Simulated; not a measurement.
# CCl2H2, a composed functional: a self-consistent calculation at fixed positions

Program: an electronic-structure code (development build), plane waves with its own PAW datasets. The system is an isolated atom, molecule or cluster in a periodic box.

## Input

Lengths are in Å, energies in eV and positions fractional. Keys for the starting density, mixing and convergence are left out.

```yaml
crystal:
  lattice:
    - [10.759195, 0.0, 0.0]
    - [0.0, 10.642, 0.0]
    - [0.0, 0.0, 10.221326]
  atoms:
    - { symbol: C, position: [0.526008742, 0.529905662, 0.497022425] }
    - { symbol: Cl, position: [0.386694094, 0.534707629, 0.407042789] }
    - { symbol: Cl, position: [0.613305906, 0.390952574, 0.452076956] }
    - { symbol: H, position: [0.579676005, 0.609047426, 0.46615735] }
    - { symbol: H, position: [0.497226043, 0.529701931, 0.592957211] }
kpoints:
  mp_grid: { grid: [1, 1, 1], shift: [0.0, 0.0, 0.0] }
magnetization:
  spin_polarized: true
scf:
  occupations: { method: gaussian, width: 0.0141 }
hamiltonian:
  pseudopotentials: { kind: paw }
  xc: { exchange: { slater: 0.22, b88: 0.78 }, correlation: pbesol }
total_charge: -1
basis:
  ecutwfc: 420
```

## Result

- Free energy: -2430.2057 eV per cell, -486.0411 eV per atom (its zero depends on the PAW datasets)
- Energy extrapolated to zero smearing: -2430.2057 eV per cell
- Valence electrons: 21
- k-points at the start of the run: 1
- Spin: collinear, with every site's spin moment under 0.01 μB

Electrons near each atom are the smooth valence density's integral over a sphere (radii in Å: C 1.06, Cl 1.28, H 0.66). The spheres may overlap, only waves up to 11 Å⁻¹ are summed, and the values aren't ionic charges.

| Atom | Electrons |
|---|---|
| C 1 | 4.44 |
| Cl 2 | 6.37 |
| Cl 3 | 6.30 |
| H 4 | 0.90 |
| H 5 | 0.95 |

Long-wave Fourier components of the smooth valence density, as its integral over the cell times exp(-iG·r), in electrons:

| h k l | d, Å | Re | Im |
|---|---|---|---|
| 1 0 0 | 10.759 | -15.6 | 1.07 |
| 0 1 0 | 10.642 | -17.0 | -1.21 |
| 0 0 1 | 10.221 | -17.3 | -5.28 |
| 1 1 0 | 7.566 | 16.4 | 0.60 |
| 1 -1 0 | 7.566 | 10.2 | -0.78 |
| 1 0 1 | 7.410 | 12.6 | 2.35 |
| 1 0 -1 | 7.410 | 14.5 | -5.26 |
| 0 1 1 | 7.372 | 14.2 | 5.88 |
| 0 1 -1 | 7.372 | 15.0 | -3.24 |
| 1 1 1 | 6.081 | -12.8 | -4.48 |
| 1 1 -1 | 6.081 | -15.6 | 4.18 |
| 1 -1 1 | 6.081 | -8.03 | -0.84 |
| 1 -1 -1 | 6.081 | -9.64 | 3.37 |
| 2 0 0 | 5.380 | 6.03 | -1.66 |

This state isn't known to be the ground state.
